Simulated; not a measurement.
# LiAl2In6Pb, PBEsol: a self-consistent calculation at fixed positions

Program: an electronic-structure code (development build), plane waves with its own PAW datasets. The cell is a known structure type with other elements put in, at an estimated volume. It was generated, and needn't be a real material.

## Input

Lengths are in Å, energies in eV and positions fractional. Keys for the starting density, mixing and convergence are left out.

```yaml
crystal:
  lattice:
    - [6.507909, 0.0, 0.0]
    - [-3.253955, 5.636019, 0.0]
    - [0.0, 0.0, 9.132317]
  atoms:
    - { symbol: Li, position: [0.0, 0.0, 0.0] }
    - { symbol: Al, position: [0.3333, 0.6667, 0.0] }
    - { symbol: Al, position: [0.6667, 0.3333, 0.0] }
    - { symbol: In, position: [0.0, 0.63615, 0.1334] }
    - { symbol: In, position: [0.36385, 0.36385, 0.1334] }
    - { symbol: In, position: [0.63615, 0.0, 0.1334] }
    - { symbol: In, position: [0.36385, 0.0, 0.8666] }
    - { symbol: In, position: [0.63615, 0.63615, 0.8666] }
    - { symbol: In, position: [0.0, 0.36385, 0.8666] }
    - { symbol: Pb, position: [0.0, 0.0, 0.5] }
kpoints:
  mp_grid: { grid: [3, 3, 2], shift: [0.0, 0.0, 0.0] }
magnetization:
  spin_polarized: false
scf:
  occupations: { method: fermi_dirac, width: 0.0201 }
  lower_state_search: "off"
hamiltonian:
  pseudopotentials: { kind: paw }
  xc: pbesol
basis:
  ecutwfc: 420
```

## Result

- Free energy: -46148.0280 eV per cell, -4614.8028 eV per atom (its zero depends on the PAW datasets)
- Energy extrapolated to zero smearing: -46148.0151 eV per cell
- Valence electrons: 101
- k-points at the start of the run: 8
- Spin: not polarised

Electrons near each atom are the smooth valence density's integral over a sphere (radii in Å: Li 1.40, Al 1.40, In 1.40, Pb 1.40). The spheres may overlap, only waves up to 11 Å⁻¹ are summed, and the values aren't ionic charges.

| Atom | Electrons |
|---|---|
| Li 1 | 2.96 |
| Al 2 | 3.00 |
| Al 3 | 3.00 |
| In 4 | 11.65 |
| In 5 | 11.65 |
| In 6 | 11.65 |
| In 7 | 11.65 |
| In 8 | 11.65 |
| In 9 | 11.65 |
| Pb 10 | 11.76 |

Long-wave Fourier components of the smooth valence density, as its integral over the cell times exp(-iG·r), in electrons:

| h k l | d, Å | Re | Im |
|---|---|---|---|
| 0 0 1 | 9.132 | 43.5 | 0.00 |
| 1 0 0 | 5.636 | 5.09 | 0.00 |
| 0 1 0 | 5.636 | 5.09 | 0.00 |
| 1 -1 0 | 5.636 | 5.08 | 0.00 |
| 0 1 1 | 4.796 | -14.0 | 0.00 |
| 0 1 -1 | 4.796 | -14.0 | 0.00 |
| 1 0 1 | 4.796 | -14.0 | 0.00 |
| 1 0 -1 | 4.796 | -14.0 | 0.00 |
| 1 -1 1 | 4.796 | -14.0 | 0.00 |
| 1 -1 -1 | 4.796 | -14.0 | 0.00 |
| 0 0 2 | 4.566 | 9.19 | 0.00 |
| 0 1 2 | 3.548 | 10.1 | 0.00 |
| 0 1 -2 | 3.548 | 10.1 | 0.00 |
| 1 0 2 | 3.548 | 10.1 | 0.00 |

This state isn't known to be the ground state.
